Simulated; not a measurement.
# F6KRb2Bi, r2SCAN: a self-consistent calculation at fixed positions

Program: an electronic-structure code (development build), plane waves with its own PAW datasets. The cell is a known structure type with other elements put in, at an estimated volume, with no exact symmetry. It was generated, and needn't be a real material.

## Input

Lengths are in Å, energies in eV and positions fractional. Keys for the starting density, mixing and convergence are left out.

```yaml
crystal:
  lattice:
    - [-0.06941983, 4.84431949, 4.77067684]
    - [4.59596429, -0.01047584, 4.71173285]
    - [4.46918954, 4.65859974, 0.11629992]
  atoms:
    - { symbol: F, position: [0.714113, 0.241978, 0.217379] }
    - { symbol: F, position: [0.231606, 0.759628, 0.199907] }
    - { symbol: F, position: [0.215616, 0.799699, 0.763066] }
    - { symbol: F, position: [0.722444, 0.256754, 0.786824] }
    - { symbol: F, position: [0.228868, 0.189535, 0.807184] }
    - { symbol: F, position: [0.800692, 0.772466, 0.210352] }
    - { symbol: K, position: [0.459431, 0.499944, 0.518585] }
    - { symbol: Rb, position: [0.232516, 0.328833, 0.19861] }
    - { symbol: Rb, position: [0.732137, 0.792508, 0.767738] }
    - { symbol: Bi, position: [0.017833, 0.965167, 0.030286] }
kpoints:
  mp_grid: { grid: [3, 4, 4], shift: [0.0, 0.0, 0.0] }
magnetization:
  spin_polarized: false
scf:
  occupations: { method: tetrahedron }
  lower_state_search: "off"
hamiltonian:
  pseudopotentials: { kind: paw }
  xc: r2scan
basis:
  ecutwfc: 500
```

## Result

- Free energy: -25375.1250 eV per cell, -2537.5125 eV per atom (its zero depends on the PAW datasets)
- Valence electrons: 84
- k-points at the start of the run: 26
- Spin: not polarised

Electrons near each atom are the smooth valence density's integral over a sphere (radii in Å: F 0.96, K 1.40, Rb 1.40, Bi 1.40). The spheres may overlap, only waves up to 11 Å⁻¹ are summed, and the values aren't ionic charges.

| Atom | Electrons |
|---|---|
| F 1 | 6.73 |
| F 2 | 6.88 |
| F 3 | 6.80 |
| F 4 | 6.69 |
| F 5 | 6.79 |
| F 6 | 6.82 |
| K 7 | 7.90 |
| Rb 8 | 7.45 |
| Rb 9 | 7.43 |
| Bi 10 | 13.60 |

Long-wave Fourier components of the smooth valence density, as its integral over the cell times exp(-iG·r), in electrons:

| h k l | d, Å | Re | Im |
|---|---|---|---|
| 1 0 0 | 5.506 | 7.10 | -3.21 |
| 0 1 0 | 5.420 | 8.66 | 2.84 |
| 1 1 1 | 5.399 | 12.9 | -0.65 |
| 0 0 1 | 5.225 | 16.5 | -0.89 |
| 1 0 1 | 4.751 | 18.2 | -5.56 |
| 1 1 0 | 4.680 | 19.8 | 8.23 |
| 0 1 1 | 4.564 | 18.9 | 4.33 |
| 2 1 1 | 3.399 | 11.9 | 2.20 |
| 1 -1 0 | 3.363 | 11.1 | -5.64 |
| 1 2 1 | 3.290 | 12.6 | -3.24 |
| 0 1 -1 | 3.273 | 11.6 | -3.05 |
| 1 0 -1 | 3.246 | 12.2 | 2.43 |
| 1 1 2 | 3.224 | 13.5 | -7.58 |
| 2 0 1 | 2.912 | -1.28 | -7.49 |

This state isn't known to be the ground state.
